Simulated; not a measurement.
# MgLa, a composed functional: a self-consistent calculation at fixed positions

Program: an electronic-structure code (development build), plane waves with its own PAW datasets. The cell matches entry 9008820 of the Crystallography Open Database, at 1.042 times its volume per atom.

## Input

Lengths are in Å, energies in eV and positions fractional. Keys for the starting density, mixing and convergence are left out.

```yaml
crystal:
  lattice:
    - [4.02040754, 0.0, 0.0]
    - [0.0, 4.02040754, 0.0]
    - [0.0, 0.0, 4.02040754]
  atoms:
    - { symbol: Mg, position: [0.0, 0.0, 0.0] }
    - { symbol: La, position: [0.5, 0.5, 0.5] }
kpoints:
  mp_grid: { grid: [5, 5, 5], shift: [0.5, 0.5, 0.5] }
magnetization:
  spin_polarized: false
scf:
  occupations: { method: fermi_dirac }
  lower_state_search: "off"
hamiltonian:
  pseudopotentials: { kind: paw }
  xc: { exchange: pbe, correlation: lyp }
basis:
  ecutwfc: 420
```

## Result

- Free energy: -8169.3593 eV per cell, -4084.6796 eV per atom (its zero depends on the PAW datasets)
- Energy extrapolated to zero smearing: -8169.3105 eV per cell
- Valence electrons: 21
- k-points at the start of the run: 10
- Spin: not polarised

Electrons near each atom are the smooth valence density's integral over a sphere (radii in Å: Mg 1.40, La 1.40). The spheres may overlap, only waves up to 11 Å⁻¹ are summed, and the values aren't ionic charges.

| Atom | Electrons |
|---|---|
| Mg 1 | 8.90 |
| La 2 | 8.18 |

Long-wave Fourier components of the smooth valence density, as its integral over the cell times exp(-iG·r), in electrons:

| h k l | d, Å | Re | Im |
|---|---|---|---|
| 0 0 1 | 4.020 | 2.08 | 0.00 |
| 0 1 0 | 4.020 | 2.08 | 0.00 |
| 1 0 0 | 4.020 | 2.08 | 0.00 |
| 0 1 1 | 2.843 | 10.5 | 0.00 |
| 0 1 -1 | 2.843 | 10.5 | 0.00 |
| 1 0 1 | 2.843 | 10.5 | 0.00 |
| 1 0 -1 | 2.843 | 10.5 | 0.00 |
| 1 1 0 | 2.843 | 10.5 | 0.00 |
| 1 -1 0 | 2.843 | 10.5 | 0.00 |
| 1 1 1 | 2.321 | 3.86 | 0.00 |
| 1 1 -1 | 2.321 | 3.86 | 0.00 |
| 1 -1 1 | 2.321 | 3.86 | 0.00 |
| 1 -1 -1 | 2.321 | 3.86 | 0.00 |
| 0 0 2 | 2.010 | 7.30 | 0.00 |

This state isn't known to be the ground state.
